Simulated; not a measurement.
# LuB2Ru3, PBE: a self-consistent calculation at fixed positions

Program: an electronic-structure code (development build), plane waves with its own PAW datasets. The cell is a known structure type with other elements put in, then strained and with its atoms displaced. It was generated, and needn't be a real material.

## Input

Lengths are in Å, energies in eV and positions fractional. Keys for the starting density, mixing and convergence are left out.

```yaml
crystal:
  lattice:
    - [5.557999, -0.141581, -0.155639]
    - [-2.901612, 4.58452, 0.103159]
    - [-0.084593, 0.015903, 2.850494]
  atoms:
    - { symbol: Lu, position: [0.991128, 0.994274, 0.024872] }
    - { symbol: B, position: [0.309233, 0.643879, 0.00403] }
    - { symbol: B, position: [0.689486, 0.335228, 0.03598] }
    - { symbol: Ru, position: [0.493055, 0.965966, 0.491866] }
    - { symbol: Ru, position: [0.518216, 0.498901, 0.478682] }
    - { symbol: Ru, position: [0.031893, 0.545799, 0.45041] }
kpoints:
  mp_grid: { grid: [4, 4, 6], shift: [0.5, 0.0, 0.0] }
magnetization:
  spin_polarized: false
scf:
  occupations: { method: fermi_dirac }
  lower_state_search: "off"
hamiltonian:
  pseudopotentials: { kind: paw }
  xc: pbe
basis:
  ecutwfc: 420
```

## Result

- Free energy: -32680.5685 eV per cell, -5446.7614 eV per atom (its zero depends on the PAW datasets)
- Energy extrapolated to zero smearing: -32680.5148 eV per cell
- Valence electrons: 79
- k-points at the start of the run: 48
- Spin: not polarised

Electrons near each atom are the smooth valence density's integral over a sphere (radii in Å: Lu 1.40, B 1.15, Ru 1.40). The spheres may overlap, only waves up to 11 Å⁻¹ are summed, and the values aren't ionic charges.

| Atom | Electrons |
|---|---|
| Lu 1 | 23.14 |
| B 2 | 3.88 |
| B 3 | 3.40 |
| Ru 4 | 15.98 |
| Ru 5 | 15.67 |
| Ru 6 | 16.25 |

Long-wave Fourier components of the smooth valence density, as its integral over the cell times exp(-iG·r), in electrons:

| h k l | d, Å | Re | Im |
|---|---|---|---|
| 1 -1 0 | 4.838 | 5.81 | 0.08 |
| 1 0 0 | 4.617 | 6.27 | -0.48 |
| 0 1 0 | 4.509 | 5.86 | 6.81 |
| 0 0 1 | 2.847 | -8.00 | -7.54 |
| 2 -1 0 | 2.773 | 9.88 | 3.15 |
| 1 -2 0 | 2.702 | 9.73 | 7.06 |
| 1 1 0 | 2.587 | 10.4 | 2.48 |
| 1 -1 -1 | 2.514 | 22.0 | 1.07 |
| 1 0 -1 | 2.471 | 22.5 | 4.90 |
| 2 -2 0 | 2.419 | 36.3 | -2.49 |
| 0 1 1 | 2.417 | 21.3 | -2.41 |
| 0 1 -1 | 2.398 | 19.9 | -3.83 |
| 1 -1 1 | 2.397 | 20.3 | 0.21 |
| 1 0 1 | 2.378 | 21.5 | -1.43 |

This state isn't known to be the ground state.
